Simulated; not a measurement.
# O2RbSm, LDA +U with spin-orbit coupling: a self-consistent calculation at fixed positions

Program: an electronic-structure code (development build), plane waves with its own PAW datasets. The cell is strained, with displaced atoms. It was generated, and needn't be a real material.

## Input

Lengths are in Å, energies in eV and positions fractional. Keys for the starting density, mixing and convergence are left out.

```yaml
crystal:
  lattice:
    - [1.806903, 3.224765, -0.046611]
    - [-1.770011, 3.203466, 0.005912]
    - [-0.107506, -2.185334, 6.456984]
  atoms:
    - { symbol: O, position: [0.235254, 0.232598, 0.671886] }
    - { symbol: O, position: [0.770711, 0.74892, 0.327526] }
    - { symbol: Rb, position: [0.007033, 0.992026, 0.003844] }
    - { symbol: Sm, position: [0.497351, 0.492196, 0.504331], spin: 5, spin_axis: [-0.19102, 0.01612, 0.98145] }
kpoints:
  mp_grid: { grid: [6, 6, 3], shift: [0.5, 0.0, 0.5] }
magnetization:
  noncollinear: true
  spin_orbit: true
scf:
  occupations: { method: gaussian, width: 0.0206 }
hamiltonian:
  pseudopotentials: { kind: paw_fr }
  xc: lda
  hubbard:
    projectors: all-electron-ortho-atomic
    sites: [{ species: Sm, l: f, u_eff: 6.45 }]
basis:
  ecutwfc: 420
```

## Result

- Free energy: -12342.3816 eV per cell, -3085.5954 eV per atom (its zero depends on the PAW datasets)
- Energy extrapolated to zero smearing: -12342.3816 eV per cell
- Valence electrons: 37
- k-points at the start of the run: 108
- Spin: spinor wavefunctions
- Total spin moment of the cell: about (0.0, 0.0, 4.9) μB

Electrons near each atom are the smooth valence density's integral over a sphere (radii in Å: O 0.95, Rb 1.40, Sm 1.40). The spheres may overlap, only waves up to 11 Å⁻¹ are summed, and the values aren't ionic charges. The spin moments are the program's own, under a smooth weight round each atom that overlaps its neighbours', so an atom can show some of a neighbour's spin and they needn't add up to the total.

| Atom | Electrons | Spin moment (x, y, z), μB |
|---|---|---|
| O 1 | 5.62 | 0.00, 0.00, 0.05 |
| O 2 | 5.60 | 0.00, 0.00, 0.04 |
| Rb 3 | 7.49 | 0.00, 0.00, 0.00 |
| Sm 4 | 13.69 | -0.02, -0.01, 4.72 |

Eigenvalues of the Hubbard occupation matrices (spin and orbital together):

- Sm 4 4f: 0.00 0.01 0.01 0.01 0.01 0.01 0.02 0.03 0.05 0.99 0.99 1.00 1.00 1.00

Long-wave Fourier components of the smooth valence density, as its integral over the cell times exp(-iG·r), in electrons:

| h k l | d, Å | Re | Im |
|---|---|---|---|
| 0 0 1 | 6.441 | -11.7 | 0.17 |
| 0 0 2 | 3.220 | 8.33 | -0.74 |
| 1 1 -1 | 3.177 | -1.48 | -0.59 |
| 1 0 0 | 3.084 | -3.46 | -0.36 |
| 0 1 0 | 3.079 | -4.00 | -0.19 |
| 1 1 0 | 3.038 | 3.83 | 0.24 |
| 1 0 -1 | 3.015 | 4.30 | 0.47 |
| 0 1 -1 | 2.943 | 4.33 | 0.49 |
| 1 1 -2 | 2.692 | 17.1 | 1.32 |
| 0 1 1 | 2.638 | 18.1 | 0.68 |
| 1 0 1 | 2.595 | 17.5 | -0.42 |
| 1 0 -2 | 2.476 | 1.98 | -0.62 |
| 1 1 1 | 2.456 | 0.76 | -0.13 |
| 0 1 -2 | 2.400 | 2.17 | -0.09 |

This state isn't known to be the ground state. An open f shell has many self-consistent states, and a run often ends in a higher one.
